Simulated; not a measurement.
# Mn4C4O12, PBE +U: a self-consistent calculation at fixed positions

Program: an electronic-structure code (development build), plane waves with its own PAW datasets. The cell matches entry 2101387 of the Crystallography Open Database, at 0.977 times its volume per atom.

## Input

Lengths are in Å, energies in eV and positions fractional. Keys for the starting density, mixing and convergence are left out.

```yaml
crystal:
  lattice:
    - [2.36792241, 1.3671242, 5.17341188]
    - [-2.36792241, 1.3671242, 5.17341188]
    - [0.0, -5.46847694, 10.34682377]
  atoms:
    - { symbol: Mn, position: [0.0, 0.0, 0.0], spin: 4.5 }
    - { symbol: Mn, position: [0.0, 0.0, 0.5], spin: 4.5 }
    - { symbol: Mn, position: [0.5, 0.5, 0.25], spin: -4.5 }
    - { symbol: Mn, position: [0.5, 0.5, 0.75], spin: -4.5 }
    - { symbol: C, position: [0.25, 0.25, 0.125] }
    - { symbol: C, position: [0.25, 0.25, 0.625] }
    - { symbol: C, position: [0.75, 0.75, 0.375] }
    - { symbol: C, position: [0.75, 0.75, 0.875] }
    - { symbol: O, position: [0.5195, 0.9805, 0.125] }
    - { symbol: O, position: [0.5195, 0.9805, 0.625] }
    - { symbol: O, position: [0.25, 0.5195, 0.49025] }
    - { symbol: O, position: [0.25, 0.5195, 0.99025] }
    - { symbol: O, position: [0.9805, 0.25, 0.25975] }
    - { symbol: O, position: [0.9805, 0.25, 0.75975] }
    - { symbol: O, position: [0.4805, 0.0195, 0.375] }
    - { symbol: O, position: [0.4805, 0.0195, 0.875] }
    - { symbol: O, position: [0.75, 0.4805, 0.00975] }
    - { symbol: O, position: [0.75, 0.4805, 0.50975] }
    - { symbol: O, position: [0.0195, 0.75, 0.24025] }
    - { symbol: O, position: [0.0195, 0.75, 0.74025] }
kpoints:
  mp_grid: { grid: [5, 5, 3], shift: [0.0, 0.0, 0.0] }
magnetization:
  spin_polarized: true
scf:
  occupations: { method: fermi_dirac }
hamiltonian:
  pseudopotentials: { kind: paw }
  xc: pbe
  hubbard:
    projectors: all-electron-ortho-atomic
    sites: [{ species: Mn, l: d, u_eff: 6.17 }]
basis:
  ecutwfc: 420
```

## Result

- Free energy: -23403.7175 eV per cell, -1170.1859 eV per atom (its zero depends on the PAW datasets)
- Energy extrapolated to zero smearing: -23403.7175 eV per cell
- Valence electrons: 148
- k-points at the start of the run: 38
- Spin: collinear
- Total spin moment of the cell: about 0.0 μB

Electrons near each atom are the smooth valence density's integral over a sphere (radii in Å: Mn 1.40, C 1.06, O 0.95). The spheres may overlap, only waves up to 11 Å⁻¹ are summed, and the values aren't ionic charges. The spin moments are the program's own, from other spheres that don't overlap.

| Atom | Electrons | Spin moment, μB |
|---|---|---|
| Mn 1 | 14.06 | 4.29 |
| Mn 2 | 14.06 | 4.29 |
| Mn 3 | 14.06 | -4.29 |
| Mn 4 | 14.06 | -4.29 |
| C 5 | 6.09 | 0.00 |
| C 6 | 6.09 | 0.00 |
| C 7 | 6.09 | 0.00 |
| C 8 | 6.09 | 0.00 |
| O 9 | 6.02 | 0.00 |
| O 10 | 6.02 | 0.00 |
| O 11 | 6.02 | 0.00 |
| O 12 | 6.02 | 0.00 |
| O 13 | 6.02 | 0.00 |
| O 14 | 6.02 | 0.00 |
| O 15 | 6.02 | 0.00 |
| O 16 | 6.02 | 0.00 |
| O 17 | 6.02 | 0.00 |
| O 18 | 6.02 | 0.00 |
| O 19 | 6.02 | 0.00 |
| O 20 | 6.02 | 0.00 |

Long-wave Fourier components of the smooth valence density, as its integral over the cell times exp(-iG·r), in electrons:

| h k l | d, Å | Re | Im |
|---|---|---|---|
| 1 1 0 | 3.626 | 20.8 | 0.00 |
| 1 0 2 | 3.626 | 20.8 | 0.00 |
| 0 1 2 | 3.626 | 20.8 | 0.00 |
| 2 1 2 | 2.819 | 60.1 | 0.00 |
| 1 2 2 | 2.819 | 60.1 | 0.00 |
| 1 1 4 | 2.819 | 60.1 | 0.00 |
| 2 2 4 | 2.587 | -17.7 | 0.00 |
| 0 1 -2 | 2.368 | 23.0 | 0.00 |
| 1 0 -2 | 2.368 | 23.0 | 0.00 |
| 1 -1 0 | 2.368 | 23.0 | 0.00 |
| 2 1 0 | 2.153 | 29.9 | 0.00 |
| 1 2 0 | 2.153 | -29.9 | 0.00 |
| 2 0 2 | 2.153 | -29.9 | 0.00 |
| 0 2 2 | 2.153 | 29.9 | 0.00 |

This state isn't known to be the ground state.
